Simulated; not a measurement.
# CrF6Mg, PBE +U: a self-consistent calculation at fixed positions

Program: an electronic-structure code (development build), plane waves with its own PAW datasets. The cell is strained, with displaced atoms. It was generated, and needn't be a real material.

## Input

Lengths are in Å, energies in eV and positions fractional. Keys for the starting density, mixing and convergence are left out.

```yaml
crystal:
  lattice:
    - [5.068931, 0.113912, -0.072352]
    - [-2.435814, 4.226414, 0.071453]
    - [-0.128029, -2.820523, 4.199306]
  atoms:
    - { symbol: Cr, position: [0.00175, 0.000595, 0.999911] }
    - { symbol: F, position: [0.236198, 0.894916, 0.760309] }
    - { symbol: F, position: [0.856092, 0.105918, 0.764035] }
    - { symbol: F, position: [0.651485, 0.515734, 0.757594] }
    - { symbol: F, position: [0.751351, 0.10583, 0.238352] }
    - { symbol: F, position: [0.140242, 0.88737, 0.246967] }
    - { symbol: F, position: [0.336436, 0.48155, 0.236346] }
    - { symbol: Mg, position: [0.503721, 0.001286, 0.500879] }
kpoints:
  mp_grid: { grid: [4, 5, 4], shift: [0.5, 0.0, 0.0] }
magnetization:
  spin_polarized: true
scf:
  occupations: { method: fermi_dirac }
hamiltonian:
  pseudopotentials: { kind: paw }
  xc: pbe
  hubbard:
    projectors: all-electron-ortho-atomic
    sites: [{ species: Cr, l: d, u_eff: 6.47 }]
basis:
  ecutwfc: 420
```

## Result

- Free energy: -10152.6205 eV per cell, -1269.0776 eV per atom (its zero depends on the PAW datasets)
- Energy extrapolated to zero smearing: -10152.6204 eV per cell
- Valence electrons: 66
- k-points at the start of the run: 40
- Spin: collinear
- Total spin moment of the cell: about 2.0 μB

Electrons near each atom are the smooth valence density's integral over a sphere (radii in Å: Cr 1.40, F 0.96, Mg 1.40). The spheres may overlap, only waves up to 11 Å⁻¹ are summed, and the values aren't ionic charges. The spin moments are the program's own, from other spheres that don't overlap.

| Atom | Electrons | Spin moment, μB |
|---|---|---|
| Cr 1 | 15.33 | 1.64 |
| F 2 | 6.77 | -0.01 |
| F 3 | 6.81 | -0.01 |
| F 4 | 6.78 | -0.01 |
| F 5 | 6.76 | -0.01 |
| F 6 | 6.79 | -0.02 |
| F 7 | 6.79 | -0.01 |
| Mg 8 | 10.48 | 0.00 |

Eigenvalues of the Hubbard occupation matrices (spin up; spin down):

- Cr 1 3d: 0.27 0.34 0.35 0.97 0.97; 0.12 0.12 0.16 0.27 0.28

Long-wave Fourier components of the smooth valence density, as its integral over the cell times exp(-iG·r), in electrons:

| h k l | d, Å | Re | Im |
|---|---|---|---|
| 0 0 1 | 4.221 | 5.12 | 0.02 |
| 1 0 0 | 4.175 | 4.27 | -0.07 |
| 1 -1 0 | 4.091 | 3.27 | -0.03 |
| 0 1 -1 | 4.033 | 4.12 | -0.46 |
| 1 0 -1 | 3.669 | 24.9 | -0.04 |
| 0 1 0 | 3.575 | 24.2 | -0.03 |
| 1 -1 1 | 3.488 | 24.2 | 1.20 |
| 1 -1 -1 | 2.586 | 8.97 | -0.29 |
| 1 0 1 | 2.559 | 8.58 | -0.17 |
| 1 1 -1 | 2.536 | 1.62 | -0.59 |
| 2 -1 0 | 2.532 | 1.44 | -0.90 |
| 0 1 -2 | 2.524 | 9.40 | -0.99 |
| 1 -2 1 | 2.438 | 1.55 | 0.23 |
| 1 0 -2 | 2.217 | 0.47 | -0.45 |

This state isn't known to be the ground state.
